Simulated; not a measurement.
# Br6Ti2Cs2, PBE: a self-consistent calculation at fixed positions

Program: an electronic-structure code (development build), plane waves with its own PAW datasets. The cell is a slab in vacuum. It was generated, and needn't be a real material.

## Input

Lengths are in Å, energies in eV and positions fractional. Keys for the starting density, mixing and convergence are left out.

```yaml
crystal:
  lattice:
    - [6.624631, 0.0, 0.0]
    - [0.097625, 7.727453, 0.0]
    - [0.0, 0.0, 16.294698]
  atoms:
    - { symbol: Br, position: [0.214311, 0.485957, 0.269376] }
    - { symbol: Br, position: [0.706077, 0.223801, 0.342513] }
    - { symbol: Br, position: [0.201067, 0.005199, 0.278173] }
    - { symbol: Br, position: [0.754606, 0.018213, 0.136302] }
    - { symbol: Br, position: [0.241934, 0.258569, 0.060576] }
    - { symbol: Br, position: [0.741221, 0.517892, 0.142466] }
    - { symbol: Ti, position: [0.975044, 0.256141, 0.207745] }
    - { symbol: Ti, position: [0.475977, 0.238465, 0.205681] }
    - { symbol: Cs, position: [0.705392, 0.760255, 0.342346] }
    - { symbol: Cs, position: [0.225862, 0.761914, 0.066806] }
kpoints:
  mp_grid: { grid: [3, 3, 1], shift: [0.5, 0.0, 0.0] }
magnetization:
  spin_polarized: false
scf:
  occupations: { method: fermi_dirac }
  lower_state_search: "off"
hamiltonian:
  pseudopotentials: { kind: paw }
  xc: pbe
basis:
  ecutwfc: 420
```

## Result

- Free energy: -33052.3805 eV per cell, -3305.2381 eV per atom (its zero depends on the PAW datasets)
- Energy extrapolated to zero smearing: -33052.1282 eV per cell
- Valence electrons: 84
- k-points at the start of the run: 5
- Spin: not polarised

Electrons near each atom are the smooth valence density's integral over a sphere (radii in Å: Br 1.40, Ti 1.40, Cs 1.40). The spheres may overlap, only waves up to 11 Å⁻¹ are summed, and the values aren't ionic charges.

| Atom | Electrons |
|---|---|
| Br 1 | 6.11 |
| Br 2 | 6.09 |
| Br 3 | 6.09 |
| Br 4 | 6.11 |
| Br 5 | 6.05 |
| Br 6 | 6.07 |
| Ti 7 | 10.65 |
| Ti 8 | 10.57 |
| Cs 9 | 6.67 |
| Cs 10 | 6.67 |

Long-wave Fourier components of the smooth valence density, as the integral over the cell of the density times exp(-iG·r), in electrons:

| h k l | d, Å | Re | Im |
|---|---|---|---|
| 0 0 1 | 16.295 | 18.8 | -65.5 |
| 0 0 2 | 8.147 | -29.0 | -17.3 |
| 0 1 0 | 7.728 | 2.07 | -20.5 |
| 0 1 1 | 6.982 | -20.4 | -6.89 |
| 0 1 -1 | 6.982 | 19.0 | -3.96 |
| 1 0 0 | 6.624 | 0.78 | 0.07 |
| 1 0 1 | 6.136 | 5.38 | -9.27 |
| 1 0 -1 | 6.136 | -0.69 | -8.10 |
| 0 1 2 | 5.607 | -10.1 | 18.7 |
| 0 1 -2 | 5.607 | 9.78 | 15.9 |
| 0 0 3 | 5.432 | -3.59 | 5.21 |
| 1 0 2 | 5.140 | -5.18 | -6.73 |
| 1 0 -2 | 5.140 | 3.76 | -1.77 |
| 1 1 0 | 5.061 | -1.15 | 1.15 |

This state isn't known to be the ground state.
